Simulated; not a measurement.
# F6YRb2K, a composed functional: a self-consistent calculation at fixed positions

Program: an electronic-structure code (development build), plane waves with its own PAW datasets. The cell is a known structure type with other elements put in, at an estimated volume. It was generated, and needn't be a real material.

## Input

Lengths are in Å, energies in eV and positions fractional. Keys for the starting density, mixing and convergence are left out.

```yaml
crystal:
  lattice:
    - [0.0, 4.673529, 4.673529]
    - [4.673529, 0.0, 4.673529]
    - [4.673529, 4.673529, 0.0]
  atoms:
    - { symbol: F, position: [0.75, 0.25, 0.25] }
    - { symbol: F, position: [0.25, 0.75, 0.25] }
    - { symbol: F, position: [0.25, 0.75, 0.75] }
    - { symbol: F, position: [0.75, 0.25, 0.75] }
    - { symbol: F, position: [0.25, 0.25, 0.75] }
    - { symbol: F, position: [0.75, 0.75, 0.25] }
    - { symbol: "Y", position: [0.0, 0.0, 0.0] }
    - { symbol: Rb, position: [0.25, 0.25, 0.25] }
    - { symbol: Rb, position: [0.75, 0.75, 0.75] }
    - { symbol: K, position: [0.5, 0.5, 0.5] }
kpoints:
  mp_grid: { grid: [4, 4, 4], shift: [0.0, 0.0, 0.0] }
magnetization:
  spin_polarized: false
scf:
  occupations: { method: gaussian, width: 0.2082 }
  lower_state_search: "off"
hamiltonian:
  pseudopotentials: { kind: paw }
  xc: { exchange: r2scan, correlation: pbesol }
basis:
  ecutwfc: 500
```

## Result

- Free energy: -16866.0564 eV per cell, -1686.6056 eV per atom (its zero depends on the PAW datasets)
- Energy extrapolated to zero smearing: -16866.0564 eV per cell
- Valence electrons: 80
- k-points at the start of the run: 8
- Spin: not polarised

Electrons near each atom are the smooth valence density's integral over a sphere (radii in Å: F 0.96, Y 1.40, Rb 1.40, K 1.40). The spheres may overlap, only waves up to 11 Å⁻¹ are summed, and the values aren't ionic charges.

| Atom | Electrons |
|---|---|
| F 1 | 6.73 |
| F 2 | 6.73 |
| F 3 | 6.73 |
| F 4 | 6.73 |
| F 5 | 6.73 |
| F 6 | 6.73 |
| Y 7 | 8.64 |
| Rb 8 | 7.43 |
| Rb 9 | 7.43 |
| K 10 | 8.09 |

Long-wave Fourier components of the smooth valence density, as its integral over the cell times exp(-iG·r), in electrons:

| h k l | d, Å | Re | Im |
|---|---|---|---|
| 0 0 1 | 5.396 | 0.75 | 0.00 |
| 0 1 0 | 5.396 | 0.75 | 0.00 |
| 1 0 0 | 5.396 | 0.75 | 0.00 |
| 1 1 1 | 5.396 | 0.75 | 0.00 |
| 0 1 1 | 4.673 | 15.0 | 0.00 |
| 1 0 1 | 4.673 | 15.0 | 0.00 |
| 1 1 0 | 4.673 | 15.0 | 0.00 |
| 0 1 -1 | 3.305 | 8.91 | 0.00 |
| 1 0 -1 | 3.305 | 8.91 | 0.00 |
| 1 1 2 | 3.305 | 8.91 | 0.00 |
| 1 2 1 | 3.305 | 8.91 | 0.00 |
| 1 -1 0 | 3.305 | 8.91 | 0.00 |
| 2 1 1 | 3.305 | 8.91 | 0.00 |
| 0 1 2 | 2.818 | 0.05 | 0.00 |

This state isn't known to be the ground state.
